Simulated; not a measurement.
# Sn4S8N8C8, r2SCAN: a self-consistent calculation at fixed positions

Program: an electronic-structure code (development build), plane waves with its own PAW datasets. The cell is a slab in vacuum. It was generated, and needn't be a real material.

## Input

Lengths are in Å, energies in eV and positions fractional. Keys for the starting density, mixing and convergence are left out.

```yaml
crystal:
  lattice:
    - [4.883977, 0.0, 0.0]
    - [-1.018127, -10.298609, 0.0]
    - [0.0, 0.0, 27.03219973]
  atoms:
    - { symbol: Sn, position: [0.594272, 0.15669, 0.43671875] }
    - { symbol: Sn, position: [0.50182, 0.027644, 0.63838189] }
    - { symbol: Sn, position: [0.284291, 0.717717, 0.3618819] }
    - { symbol: Sn, position: [0.192649, 0.593193, 0.56590096] }
    - { symbol: S, position: [0.207277, 0.055029, 0.37276098] }
    - { symbol: S, position: [0.094152, 0.921883, 0.57183321] }
    - { symbol: S, position: [0.705232, 0.822457, 0.43003986] }
    - { symbol: S, position: [0.609582, 0.694638, 0.62964952] }
    - { symbol: S, position: [0.043305, 0.521595, 0.45327463] }
    - { symbol: S, position: [0.934303, 0.394397, 0.65710494] }
    - { symbol: S, position: [0.838973, 0.35552, 0.34471961] }
    - { symbol: S, position: [0.751697, 0.218394, 0.54700281] }
    - { symbol: "N", position: [0.276885, 0.037469, 0.48214375] }
    - { symbol: "N", position: [0.175025, 0.908055, 0.68556018] }
    - { symbol: "N", position: [0.630099, 0.842249, 0.31443982] }
    - { symbol: "N", position: [0.534197, 0.713186, 0.51969369] }
    - { symbol: "N", position: [0.355483, 0.310443, 0.44923287] }
    - { symbol: "N", position: [0.268078, 0.187758, 0.64501758] }
    - { symbol: "N", position: [0.530258, 0.5576, 0.35321017] }
    - { symbol: "N", position: [0.45223, 0.429324, 0.55766433] }
    - { symbol: C, position: [0.29341, 0.11888, 0.31871049] }
    - { symbol: C, position: [0.207626, 0.985651, 0.52085194] }
    - { symbol: C, position: [0.585028, 0.752998, 0.48203232] }
    - { symbol: C, position: [0.504623, 0.635059, 0.68294123] }
    - { symbol: C, position: [0.241088, 0.413258, 0.45106879] }
    - { symbol: C, position: [0.129252, 0.271967, 0.65362109] }
    - { symbol: C, position: [0.673794, 0.470011, 0.34852031] }
    - { symbol: C, position: [0.584246, 0.330934, 0.55047681] }
kpoints:
  mp_grid: { grid: [4, 2, 1], shift: [0.5, 0.0, 0.0] }
magnetization:
  spin_polarized: false
scf:
  occupations: { method: fermi_dirac }
  lower_state_search: "off"
hamiltonian:
  pseudopotentials: { kind: paw }
  xc: r2scan
efield:
  axis: 3
  dipole_correction: true
  amplitude: 0.276
basis:
  ecutwfc: 500
```

## Result

- Free energy: -36467.6686 eV per cell, -1302.4167 eV per atom (its zero depends on the PAW datasets)
- Energy extrapolated to zero smearing: -36467.3873 eV per cell
- Valence electrons: 176
- k-points at the start of the run: 4
- Spin: not polarised

Electrons near each atom are the smooth valence density's integral over a sphere (radii in Å: Sn 1.40, S 1.32, N 1.02, C 1.06). The spheres may overlap, only waves up to 11 Å⁻¹ are summed, and the values aren't ionic charges.

| Atom | Electrons |
|---|---|
| Sn 1 | 12.12 |
| Sn 2 | 12.11 |
| Sn 3 | 12.03 |
| Sn 4 | 11.96 |
| S 5 | 5.57 |
| S 6 | 5.70 |
| S 7 | 5.59 |
| S 8 | 5.58 |
| S 9 | 5.77 |
| S 10 | 5.54 |
| S 11 | 5.89 |
| S 12 | 5.92 |
| N 13 | 5.28 |
| N 14 | 4.25 |
| N 15 | 4.23 |
| N 16 | 5.49 |
| N 17 | 5.25 |
| N 18 | 5.39 |
| N 19 | 5.33 |
| N 20 | 5.16 |
| C 21 | 3.44 |
| C 22 | 4.75 |
| C 23 | 5.03 |
| C 24 | 3.44 |
| C 25 | 4.67 |
| C 26 | 4.75 |
| C 27 | 4.95 |
| C 28 | 4.73 |

Long-wave Fourier components of the smooth valence density, as its integral over the cell times exp(-iG·r), in electrons:

| h k l | d, Å | Re | Im |
|---|---|---|---|
| 0 0 1 | 27.032 | -133 | 0.64 |
| 0 0 2 | 13.516 | 39.6 | -0.82 |
| 0 1 0 | 10.299 | 1.30 | 0.94 |
| 0 1 1 | 9.624 | 5.34 | 6.54 |
| 0 1 -1 | 9.624 | -3.64 | -3.63 |
| 0 0 3 | 9.011 | 29.4 | 0.53 |
| 0 1 2 | 8.192 | -8.15 | -10.0 |
| 0 1 -2 | 8.192 | -0.60 | -0.84 |
| 0 1 3 | 6.781 | 0.32 | 2.14 |
| 0 1 -3 | 6.781 | 8.56 | 9.33 |
| 0 0 4 | 6.758 | -35.6 | -0.11 |
| 0 1 4 | 5.650 | 15.1 | 13.9 |
| 0 1 -4 | 5.650 | -16.1 | -17.3 |
| 0 0 5 | 5.406 | 2.32 | -0.24 |

This state isn't known to be the ground state.
